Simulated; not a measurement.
# Ti5Se8Tl, PBE: a self-consistent calculation at fixed positions

Program: an electronic-structure code (development build), plane waves with its own PAW datasets. The cell is strained, with displaced atoms. It was generated, and needn't be a real material.

## Input

Lengths are in Å, energies in eV and positions fractional. Keys for the starting density, mixing and convergence are left out.

```yaml
crystal:
  lattice:
    - [-0.05716, 3.676861, 0.042388]
    - [9.100215, -1.988158, -0.063953]
    - [2.188756, -0.139924, -9.022131]
  atoms:
    - { symbol: Ti, position: [0.204516, 0.281325, 0.513637] }
    - { symbol: Ti, position: [0.793238, 0.673701, 0.502758] }
    - { symbol: Ti, position: [0.845965, 0.599692, 0.841007] }
    - { symbol: Ti, position: [0.230804, 0.404784, 0.155167] }
    - { symbol: Se, position: [0.588287, 0.281969, 0.018278] }
    - { symbol: Se, position: [0.296241, 0.662991, 0.000751] }
    - { symbol: Se, position: [0.919211, 0.845606, 0.675972] }
    - { symbol: Se, position: [0.125584, 0.152023, 0.319653] }
    - { symbol: Ti, position: [0.467755, 0.985755, 0.501351] }
    - { symbol: Se, position: [0.285886, 0.523868, 0.648335] }
    - { symbol: Se, position: [0.778947, 0.525774, 0.329548] }
    - { symbol: Se, position: [0.564609, 0.14457, 0.692683] }
    - { symbol: Se, position: [0.466823, 0.853273, 0.282619] }
    - { symbol: Tl, position: [0.038747, 0.008297, 0.014211] }
kpoints:
  mp_grid: { grid: [5, 2, 2], shift: [0.0, 0.5, 0.0] }
magnetization:
  spin_polarized: false
scf:
  occupations: { method: fermi_dirac }
  lower_state_search: "off"
hamiltonian:
  pseudopotentials: { kind: paw }
  xc: pbe
basis:
  ecutwfc: 420
```

## Result

- Free energy: -67707.3465 eV per cell, -4836.2390 eV per atom (its zero depends on the PAW datasets)
- Energy extrapolated to zero smearing: -67707.1607 eV per cell
- Valence electrons: 201
- k-points at the start of the run: 10
- Spin: not polarised

Electrons near each atom are the smooth valence density's integral over a sphere (radii in Å: Ti 1.40, Se 1.40, Tl 1.40). The spheres may overlap, only waves up to 11 Å⁻¹ are summed, and the values aren't ionic charges.

| Atom | Electrons |
|---|---|
| Ti 1 | 10.86 |
| Ti 2 | 11.14 |
| Ti 3 | 11.02 |
| Ti 4 | 10.92 |
| Se 5 | 15.05 |
| Se 6 | 15.23 |
| Se 7 | 15.28 |
| Se 8 | 15.26 |
| Ti 9 | 10.97 |
| Se 10 | 15.24 |
| Se 11 | 15.08 |
| Se 12 | 15.11 |
| Se 13 | 14.95 |
| Tl 14 | 11.18 |

Long-wave Fourier components of the smooth valence density, as the integral over the cell of the density times exp(-iG·r), in electrons:

| h k l | d, Å | Re | Im |
|---|---|---|---|
| 0 0 1 | 9.010 | -17.1 | -3.48 |
| 0 1 0 | 8.804 | -7.61 | 2.68 |
| 0 1 1 | 7.222 | -19.7 | -3.69 |
| 0 1 -1 | 5.655 | 0.55 | -3.12 |
| 0 0 2 | 4.505 | 6.37 | -12.5 |
| 0 1 2 | 4.468 | -11.0 | -6.41 |
| 0 2 0 | 4.402 | 1.65 | -18.4 |
| 0 2 1 | 4.392 | 8.01 | -0.23 |
| 0 1 -2 | 3.669 | 3.58 | -3.71 |
| 0 2 -1 | 3.627 | -23.0 | 1.99 |
| 1 -1 0 | 3.616 | 8.60 | -8.97 |
| 0 2 2 | 3.611 | 6.80 | -5.35 |
| 1 0 0 | 3.579 | -8.17 | -10.5 |
| 1 -1 -1 | 3.442 | -22.4 | 2.89 |

This state isn't known to be the ground state.
